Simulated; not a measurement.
# Pd3Sc, a composed functional: a self-consistent calculation at fixed positions

Program: an electronic-structure code (development build), plane waves with its own PAW datasets. The cell matches entry 1523568 of the Crystallography Open Database, at 1.020 times its volume per atom.

## Input

Lengths are in Å, energies in eV and positions fractional. Keys for the starting density, mixing and convergence are left out.

```yaml
crystal:
  lattice:
    - [3.995476, 0.0, 0.0]
    - [0.0, 3.995476, 0.0]
    - [0.0, 0.0, 3.995476]
  atoms:
    - { symbol: Pd, position: [0.0, 0.5, 0.5] }
    - { symbol: Pd, position: [0.5, 0.0, 0.5] }
    - { symbol: Pd, position: [0.5, 0.5, 0.0] }
    - { symbol: Sc, position: [0.0, 0.0, 0.0] }
kpoints:
  mp_grid: { grid: [3, 3, 3], shift: [0, 0, 0] }
magnetization:
  spin_polarized: false
scf:
  occupations: { method: fermi_dirac }
hamiltonian:
  pseudopotentials: { kind: paw }
  xc: { preset: r2scan0, exx: 0.39 }
basis:
  ecutwfc: 500
```

## Result

The hybrid ran on the mesh above. Its free energy and density were then corrected to a 5×5×5 mesh, by adding the change that an r2SCAN run showed between the two meshes.

- Free energy: -23095.3505 eV per cell, -5773.8376 eV per atom (its zero depends on the PAW datasets)
- Valence electrons: 65
- k-points at the start of the run: 4
- Spin: not polarised

Electrons near each atom are the smooth valence density's integral over a sphere (radii in Å: Pd 1.40, Sc 1.40). The spheres may overlap, only waves up to 11 Å⁻¹ are summed, and the values aren't ionic charges.

| Atom | Electrons |
|---|---|
| Pd 1 | 17.49 |
| Pd 2 | 17.49 |
| Pd 3 | 17.49 |
| Sc 4 | 9.44 |

Long-wave Fourier components of the smooth valence density, as its integral over the cell times exp(-iG·r), in electrons:

| h k l | d, Å | Re | Im |
|---|---|---|---|
| 0 0 1 | 3.995 | -6.46 | 0.00 |
| 0 1 0 | 3.995 | -6.46 | 0.00 |
| 1 0 0 | 3.995 | -6.46 | 0.00 |
| 0 1 1 | 2.825 | -5.31 | 0.00 |
| 0 1 -1 | 2.825 | -5.31 | 0.00 |
| 1 0 1 | 2.825 | -5.31 | 0.00 |
| 1 0 -1 | 2.825 | -5.31 | 0.00 |
| 1 1 0 | 2.825 | -5.31 | 0.00 |
| 1 -1 0 | 2.825 | -5.31 | 0.00 |
| 1 1 1 | 2.307 | 31.8 | 0.00 |
| 1 1 -1 | 2.307 | 31.8 | 0.00 |
| 1 -1 1 | 2.307 | 31.8 | 0.00 |
| 1 -1 -1 | 2.307 | 31.8 | 0.00 |
| 0 0 2 | 1.998 | 26.3 | 0.00 |

This state isn't known to be the ground state.
